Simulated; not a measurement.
# Tl2Pd2, r2SCAN with spin-orbit coupling: a self-consistent calculation at fixed positions

Program: an electronic-structure code (development build), plane waves with its own PAW datasets. The cell is a known structure type with other elements put in, then strained and with its atoms displaced. It was generated, and needn't be a real material.

## Input

Lengths are in Å, energies in eV and positions fractional. Keys for the starting density, mixing and convergence are left out.

```yaml
crystal:
  lattice:
    - [4.415908, 0.006023, 0.000808]
    - [0.006023, 4.424805, -0.002644]
    - [0.000697, -0.002278, 3.816109]
  atoms:
    - { symbol: Tl, position: [0.020663, 0.016121, 0.983249] }
    - { symbol: Pd, position: [0.002338, 0.480092, 0.494065] }
    - { symbol: Pd, position: [0.488357, 0.012963, 0.502831] }
    - { symbol: Tl, position: [0.524356, 0.507527, 0.992338] }
kpoints:
  mp_grid: { grid: [4, 4, 5], shift: [0.5, 0.5, 0.0] }
magnetization:
  noncollinear: true
  spin_orbit: true
scf:
  occupations: { method: fermi_dirac }
hamiltonian:
  pseudopotentials: { kind: paw_fr }
  xc: r2scan
basis:
  ecutwfc: 500
```

## Result

- Free energy: -36808.7802 eV per cell, -9202.1951 eV per atom (its zero depends on the PAW datasets)
- Energy extrapolated to zero smearing: -36808.7591 eV per cell
- Valence electrons: 62
- k-points at the start of the run: 40
- Spin: spinor wavefunctions, with every site's spin moment under 0.01 μB

Electrons near each atom are the smooth valence density's integral over a sphere (radii in Å: Tl 1.40, Pd 1.40). The spheres may overlap, only waves up to 11 Å⁻¹ are summed, and the values aren't ionic charges.

| Atom | Electrons |
|---|---|
| Tl 1 | 11.43 |
| Pd 2 | 17.28 |
| Pd 3 | 17.27 |
| Tl 4 | 11.42 |

Long-wave Fourier components of the smooth valence density, as its integral over the cell times exp(-iG·r), in electrons:

| h k l | d, Å | Re | Im |
|---|---|---|---|
| 0 1 0 | 4.425 | 0.03 | -3.53 |
| 1 0 0 | 4.416 | 0.07 | -1.07 |
| 0 0 1 | 3.816 | -10.2 | 1.05 |
| 1 1 0 | 3.130 | -9.97 | -4.35 |
| 1 -1 0 | 3.121 | -9.48 | -1.15 |
| 0 1 -1 | 2.892 | -0.13 | 1.00 |
| 0 1 1 | 2.888 | -0.09 | 3.01 |
| 1 0 1 | 2.888 | 0.02 | 0.90 |
| 1 0 -1 | 2.887 | -0.08 | 1.41 |
| 1 1 -1 | 2.421 | 29.1 | -2.22 |
| 1 1 1 | 2.419 | 29.3 | -0.30 |
| 1 -1 1 | 2.417 | 29.4 | 0.42 |
| 1 -1 -1 | 2.415 | 29.1 | -1.53 |
| 0 2 0 | 2.212 | 25.7 | -0.61 |

This state isn't known to be the ground state.
